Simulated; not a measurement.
# FeSr2F6Co, r2SCAN: a self-consistent calculation at fixed positions

Program: an electronic-structure code (development build), plane waves with its own PAW datasets. The cell is a known structure type with other elements put in, at an estimated volume. It was generated, and needn't be a real material.

## Input

Lengths are in Å, energies in eV and positions fractional. Keys for the starting density, mixing and convergence are left out.

```yaml
crystal:
  lattice:
    - [0.0, 4.052067, 4.052067]
    - [4.052067, 0.0, 4.052067]
    - [4.052067, 4.052067, 0.0]
  atoms:
    - { symbol: Fe, position: [0.0, 0.0, 0.0] }
    - { symbol: Sr, position: [0.25, 0.25, 0.25] }
    - { symbol: Sr, position: [0.75, 0.75, 0.75] }
    - { symbol: F, position: [0.75, 0.25, 0.25] }
    - { symbol: F, position: [0.25, 0.75, 0.25] }
    - { symbol: F, position: [0.25, 0.75, 0.75] }
    - { symbol: F, position: [0.75, 0.25, 0.75] }
    - { symbol: F, position: [0.25, 0.25, 0.75] }
    - { symbol: F, position: [0.75, 0.75, 0.25] }
    - { symbol: Co, position: [0.5, 0.5, 0.5] }
kpoints:
  mp_grid: { grid: [4, 4, 4], shift: [0.0, 0.0, 0.0] }
magnetization:
  spin_polarized: false
scf:
  occupations: { method: fermi_dirac }
  lower_state_search: "off"
hamiltonian:
  pseudopotentials: { kind: paw }
  xc: r2scan
basis:
  ecutwfc: 500
```

## Result

- Free energy: -21591.8033 eV per cell, -2159.1803 eV per atom (its zero depends on the PAW datasets)
- Energy extrapolated to zero smearing: -21591.6986 eV per cell
- Valence electrons: 95
- k-points at the start of the run: 8
- Spin: not polarised

Electrons near each atom are the smooth valence density's integral over a sphere (radii in Å: Fe 1.40, Sr 1.40, F 0.96, Co 1.39). The spheres may overlap, only waves up to 11 Å⁻¹ are summed, and the values aren't ionic charges.

| Atom | Electrons |
|---|---|
| Fe 1 | 16.07 |
| Sr 2 | 7.92 |
| Sr 3 | 7.92 |
| F 4 | 6.76 |
| F 5 | 6.76 |
| F 6 | 6.76 |
| F 7 | 6.76 |
| F 8 | 6.76 |
| F 9 | 6.76 |
| Co 10 | 16.98 |

Long-wave Fourier components of the smooth valence density, as its integral over the cell times exp(-iG·r), in electrons:

| h k l | d, Å | Re | Im |
|---|---|---|---|
| 0 0 1 | 4.679 | -1.11 | 0.00 |
| 0 1 0 | 4.679 | -1.11 | 0.00 |
| 1 0 0 | 4.679 | -1.11 | 0.00 |
| 1 1 1 | 4.679 | -1.11 | 0.00 |
| 0 1 1 | 4.052 | 27.6 | 0.00 |
| 1 0 1 | 4.052 | 27.6 | 0.00 |
| 1 1 0 | 4.052 | 27.6 | 0.00 |
| 0 1 -1 | 2.865 | 21.6 | 0.00 |
| 1 0 -1 | 2.865 | 21.6 | 0.00 |
| 1 1 2 | 2.865 | 21.6 | 0.00 |
| 1 2 1 | 2.865 | 21.6 | 0.00 |
| 1 -1 0 | 2.865 | 21.6 | 0.00 |
| 2 1 1 | 2.865 | 21.6 | 0.00 |
| 0 1 2 | 2.443 | -1.20 | 0.00 |

This state isn't known to be the ground state.
